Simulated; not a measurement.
# Se4I4As4, r2SCAN: a self-consistent calculation at fixed positions

Program: an electronic-structure code (development build), plane waves with its own PAW datasets. The cell is a slab in vacuum. It was generated, and needn't be a real material.

## Input

Lengths are in Å, energies in eV and positions fractional. Keys for the starting density, mixing and convergence are left out.

```yaml
crystal:
  lattice:
    - [9.049339, 0.0, 0.0]
    - [0.026114, 4.179723, 0.0]
    - [0.0, 0.0, 18.852349]
  atoms:
    - { symbol: Se, position: [0.030288, 0.979065, 0.361788] }
    - { symbol: Se, position: [0.302223, 0.461896, 0.434637] }
    - { symbol: Se, position: [0.869419, 0.91955, 0.171533] }
    - { symbol: Se, position: [0.572697, 0.440628, 0.097308] }
    - { symbol: I, position: [0.242718, 0.45341, 0.22594] }
    - { symbol: I, position: [0.223641, 0.964217, 0.047629] }
    - { symbol: I, position: [0.663603, 0.460769, 0.308552] }
    - { symbol: I, position: [0.68516, 0.933927, 0.486813] }
    - { symbol: As, position: [0.29077, 0.065597, 0.338472] }
    - { symbol: As, position: [0.044916, 0.552559, 0.460826] }
    - { symbol: As, position: [0.611784, 0.811236, 0.195412] }
    - { symbol: As, position: [0.829614, 0.35251, 0.071479] }
kpoints:
  mp_grid: { grid: [2, 4, 1], shift: [0.0, 0.0, 0.0] }
magnetization:
  spin_polarized: false
scf:
  occupations: { method: methfessel_paxton, width: 0.2163 }
  lower_state_search: "off"
hamiltonian:
  pseudopotentials: { kind: paw }
  xc: r2scan
basis:
  ecutwfc: 500
```

## Result

- Free energy: -71481.6489 eV per cell, -5956.8041 eV per atom (its zero depends on the PAW datasets)
- Energy extrapolated to zero smearing: -71481.6462 eV per cell
- Valence electrons: 192
- k-points at the start of the run: 6
- Spin: not polarised

Electrons near each atom are the smooth valence density's integral over a sphere (radii in Å: Se 1.40, I 1.40, As 1.40). The spheres may overlap, only waves up to 11 Å⁻¹ are summed, and the values aren't ionic charges.

| Atom | Electrons |
|---|---|
| Se 1 | 14.87 |
| Se 2 | 15.00 |
| Se 3 | 14.86 |
| Se 4 | 14.99 |
| I 5 | 15.02 |
| I 6 | 14.95 |
| I 7 | 15.02 |
| I 8 | 14.97 |
| As 9 | 13.85 |
| As 10 | 13.68 |
| As 11 | 13.91 |
| As 12 | 13.67 |

Long-wave Fourier components of the smooth valence density, as the integral over the cell of the density times exp(-iG·r), in electrons:

| h k l | d, Å | Re | Im |
|---|---|---|---|
| 0 0 1 | 18.852 | -12.3 | -116 |
| 0 0 2 | 9.426 | 10.7 | -1.94 |
| 1 0 0 | 9.049 | 1.44 | 1.06 |
| 1 0 1 | 8.158 | -7.52 | 16.8 |
| 1 0 -1 | 8.158 | -8.88 | 11.1 |
| 1 0 2 | 6.528 | 42.8 | 7.99 |
| 1 0 -2 | 6.528 | -21.7 | -14.8 |
| 0 0 3 | 6.284 | -14.0 | -45.3 |
| 1 0 3 | 5.162 | -1.58 | -40.0 |
| 1 0 -3 | 5.162 | 10.7 | -16.2 |
| 0 0 4 | 4.713 | -0.15 | -0.56 |
| 2 0 0 | 4.525 | -36.7 | -23.2 |
| 2 0 1 | 4.400 | -16.5 | 32.2 |
| 2 0 -1 | 4.400 | 8.02 | -10.3 |

This state isn't known to be the ground state.
